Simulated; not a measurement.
# Cl8Nb2, PBE: a self-consistent calculation at fixed positions

Program: an electronic-structure code (development build), plane waves with its own PAW datasets. The cell is strained, with displaced atoms. It was generated, and needn't be a real material.

## Input

Lengths are in Å, energies in eV and positions fractional. Keys for the starting density, mixing and convergence are left out.

```yaml
crystal:
  lattice:
    - [-0.040668, 6.780558, -0.002396]
    - [3.881707, -3.415208, 4.438342]
    - [4.128445, 3.366689, -4.434254]
  atoms:
    - { symbol: Cl, position: [0.664235, 0.207062, 0.857924] }
    - { symbol: Cl, position: [0.353589, 0.824348, 0.12219] }
    - { symbol: Cl, position: [0.273377, 0.76348, 0.710758] }
    - { symbol: Cl, position: [0.217819, 0.276054, 0.306289] }
    - { symbol: Cl, position: [0.755267, 0.265799, 0.301358] }
    - { symbol: Cl, position: [0.786015, 0.749539, 0.702202] }
    - { symbol: Cl, position: [0.220902, 0.22861, 0.812653] }
    - { symbol: Cl, position: [0.795603, 0.755499, 0.181614] }
    - { symbol: Nb, position: [0.228399, 0.997356, 0.988378] }
    - { symbol: Nb, position: [0.792793, 0.037521, 0.010944] }
kpoints:
  mp_grid: { grid: [4, 3, 3], shift: [0.5, 0.0, 0.5] }
magnetization:
  spin_polarized: false
scf:
  occupations: { method: fermi_dirac }
  lower_state_search: "off"
hamiltonian:
  pseudopotentials: { kind: paw }
  xc: pbe
basis:
  ecutwfc: 420
```

## Result

- Free energy: -17751.4804 eV per cell, -1775.1480 eV per atom (its zero depends on the PAW datasets)
- Energy extrapolated to zero smearing: -17751.4763 eV per cell
- Valence electrons: 82
- k-points at the start of the run: 18
- Spin: not polarised

Electrons near each atom are the smooth valence density's integral over a sphere (radii in Å: Cl 1.28, Nb 1.40). The spheres may overlap, only waves up to 11 Å⁻¹ are summed, and the values aren't ionic charges.

| Atom | Electrons |
|---|---|
| Cl 1 | 6.35 |
| Cl 2 | 6.39 |
| Cl 3 | 6.42 |
| Cl 4 | 6.23 |
| Cl 5 | 6.36 |
| Cl 6 | 6.23 |
| Cl 7 | 6.38 |
| Cl 8 | 6.25 |
| Nb 9 | 11.89 |
| Nb 10 | 11.68 |

Long-wave Fourier components of the smooth valence density, as the integral over the cell of the density times exp(-iG·r), in electrons:

| h k l | d, Å | Re | Im |
|---|---|---|---|
| 0 0 1 | 6.040 | 26.8 | 0.83 |
| 0 1 0 | 5.851 | 24.9 | -2.51 |
| 1 -1 1 | 5.389 | 2.51 | -0.85 |
| 1 0 0 | 5.385 | 2.21 | -0.02 |
| 1 -1 0 | 5.205 | 1.38 | -0.81 |
| 1 0 1 | 5.143 | 4.74 | -1.71 |
| 0 1 -1 | 4.435 | 24.7 | -2.67 |
| 0 1 1 | 4.003 | 16.7 | 0.59 |
| 1 0 -1 | 3.410 | -3.20 | 0.58 |
| 1 -1 2 | 3.394 | -1.06 | 0.35 |
| 2 -1 1 | 3.390 | -13.8 | 0.36 |
| 1 -2 1 | 3.343 | -1.94 | 2.60 |
| 1 1 0 | 3.325 | 1.60 | -2.24 |
| 1 -1 -1 | 3.258 | -4.24 | -0.71 |

This state isn't known to be the ground state.
